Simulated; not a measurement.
# Ni2Pr, PBE with spin-orbit coupling: a self-consistent calculation at fixed positions

Program: an electronic-structure code (development build), plane waves with its own PAW datasets. The cell is a known structure type with other elements put in, at an estimated volume. It was generated, and needn't be a real material.

## Input

Lengths are in Å, energies in eV and positions fractional. Keys for the starting density, mixing and convergence are left out.

```yaml
crystal:
  lattice:
    - [1.9952458, 3.45586543, 0.0]
    - [-1.9952458, 3.45586543, 0.0]
    - [0.0, 0.0, 3.99142076]
  atoms:
    - { symbol: Ni, position: [0.3333, 0.3334, 0.5], spin: 2, spin_axis: [0.5, 0.86603, 0.0] }
    - { symbol: Ni, position: [0.6666, 0.6667, 0.5], spin: 2, spin_axis: [0.5, 0.86603, 0.0] }
    - { symbol: Pr, position: [0.0, 0.0, 0.0], spin: 2, spin_axis: [0.5, 0.86603, 0.0] }
kpoints:
  mp_grid: { grid: [5, 5, 5], shift: [0.0, 0.0, 0.5] }
magnetization:
  noncollinear: true
  spin_orbit: true
scf:
  occupations: { method: fermi_dirac, width: 0.0104 }
hamiltonian:
  pseudopotentials: { kind: paw_fr }
  xc: pbe
basis:
  ecutwfc: 420
```

## Result

- Free energy: -18621.9346 eV per cell, -6207.3115 eV per atom (its zero depends on the PAW datasets)
- Energy extrapolated to zero smearing: -18621.9342 eV per cell
- Valence electrons: 49
- k-points at the start of the run: 65
- Spin: spinor wavefunctions
- Total spin moment of the cell: about (0.9, 1.5, 0.0) μB

Electrons near each atom are the smooth valence density's integral over a sphere (radii in Å: Ni 1.38, Pr 1.40). The spheres may overlap, only waves up to 11 Å⁻¹ are summed, and the values aren't ionic charges. The spin moments are the program's own, under a smooth weight round each atom that overlaps its neighbours', so an atom can show some of a neighbour's spin and they needn't add up to the total.

| Atom | Electrons | Spin moment (x, y, z), μB |
|---|---|---|
| Ni 1 | 17.73 | -0.04, -0.07, 0.00 |
| Ni 2 | 17.73 | -0.04, -0.07, 0.00 |
| Pr 3 | 10.46 | 0.83, 1.43, 0.00 |

Long-wave Fourier components of the smooth valence density, as the integral over the cell of the density times exp(-iG·r), in electrons:

| h k l | d, Å | Re | Im |
|---|---|---|---|
| 0 0 1 | 3.991 | -22.7 | 0.00 |
| 0 1 0 | 3.456 | -7.76 | 0.00 |
| 1 0 0 | 3.456 | -7.77 | 0.00 |
| 1 1 0 | 3.456 | -7.76 | 0.00 |
| 0 1 1 | 2.613 | 17.1 | 0.00 |
| 0 1 -1 | 2.613 | 17.1 | 0.00 |
| 1 0 1 | 2.613 | 17.1 | 0.00 |
| 1 0 -1 | 2.613 | 17.1 | 0.00 |
| 1 1 1 | 2.613 | 17.1 | 0.00 |
| 1 1 -1 | 2.613 | 17.1 | 0.00 |
| 0 0 2 | 1.996 | 23.2 | 0.00 |
| 1 -1 0 | 1.995 | 23.3 | 0.01 |
| 1 2 0 | 1.995 | 23.3 | -0.01 |
| 2 1 0 | 1.995 | 23.3 | 0.01 |

A later search on this cell and these settings reached a state 3.6 meV per atom lower, so the state above isn't the ground state. An open f shell has many self-consistent states, and a run often ends in a higher one.
